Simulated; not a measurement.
# In2Li, a composed functional: a self-consistent calculation at fixed positions

Program: an electronic-structure code (development build), plane waves with its own PAW datasets. The cell is a crystal's, with a point defect. It was generated, and needn't be a real material.

## Input

Lengths are in Å, energies in eV and positions fractional. Keys for the starting density, mixing and convergence are left out.

```yaml
crystal:
  lattice:
    - [0.07404, 3.276622, 3.178336]
    - [3.169486, 0.04586, 3.206516]
    - [3.207619, 3.342935, 0.007727]
  atoms:
    - { symbol: In, position: [0.259719, 0.187583, 0.251044] }
    - { symbol: In, position: [0.759852, 0.67518, 0.765012] }
    - { symbol: Li, position: [0.015066, 0.004587, 0.00033] }
kpoints:
  mp_grid: { grid: [5, 5, 5], shift: [0.0, 0.5, 0.5] }
magnetization:
  spin_polarized: false
scf:
  occupations: { method: gaussian, width: 0.0341 }
  lower_state_search: "off"
hamiltonian:
  pseudopotentials: { kind: paw }
  xc: { exchange: { pbe: 0.64, rpw86: 0.36 }, correlation: lyp }
basis:
  ecutwfc: 420
```

## Result

- Free energy: -11428.6578 eV per cell, -3809.5526 eV per atom (its zero depends on the PAW datasets)
- Energy extrapolated to zero smearing: -11428.6572 eV per cell
- Valence electrons: 29
- k-points at the start of the run: 63
- Spin: not polarised

Electrons near each atom are the smooth valence density's integral over a sphere (radii in Å: In 1.40, Li 1.40). The spheres may overlap, only waves up to 11 Å⁻¹ are summed, and the values aren't ionic charges.

| Atom | Electrons |
|---|---|
| In 1 | 11.50 |
| In 2 | 11.51 |
| Li 3 | 3.00 |

Long-wave Fourier components of the smooth valence density, as its integral over the cell times exp(-iG·r), in electrons:

| h k l | d, Å | Re | Im |
|---|---|---|---|
| 1 1 1 | 3.753 | 1.99 | -0.33 |
| 0 0 1 | 3.739 | 2.88 | -0.04 |
| 0 1 0 | 3.682 | 1.45 | -0.39 |
| 1 0 0 | 3.639 | 2.06 | -0.19 |
| 1 0 1 | 3.285 | -14.2 | 1.63 |
| 1 1 0 | 3.188 | -12.9 | -6.01 |
| 0 1 1 | 3.150 | -12.7 | -5.94 |
| 1 1 2 | 2.314 | 12.6 | 2.83 |
| 0 1 -1 | 2.296 | 11.6 | 5.20 |
| 2 1 1 | 2.280 | 12.4 | 2.53 |
| 1 2 1 | 2.254 | 9.65 | 7.32 |
| 1 -1 0 | 2.235 | 11.2 | -5.29 |
| 1 0 -1 | 2.228 | 12.5 | -0.27 |
| 1 0 2 | 1.989 | 0.63 | -0.01 |

This state isn't known to be the ground state.
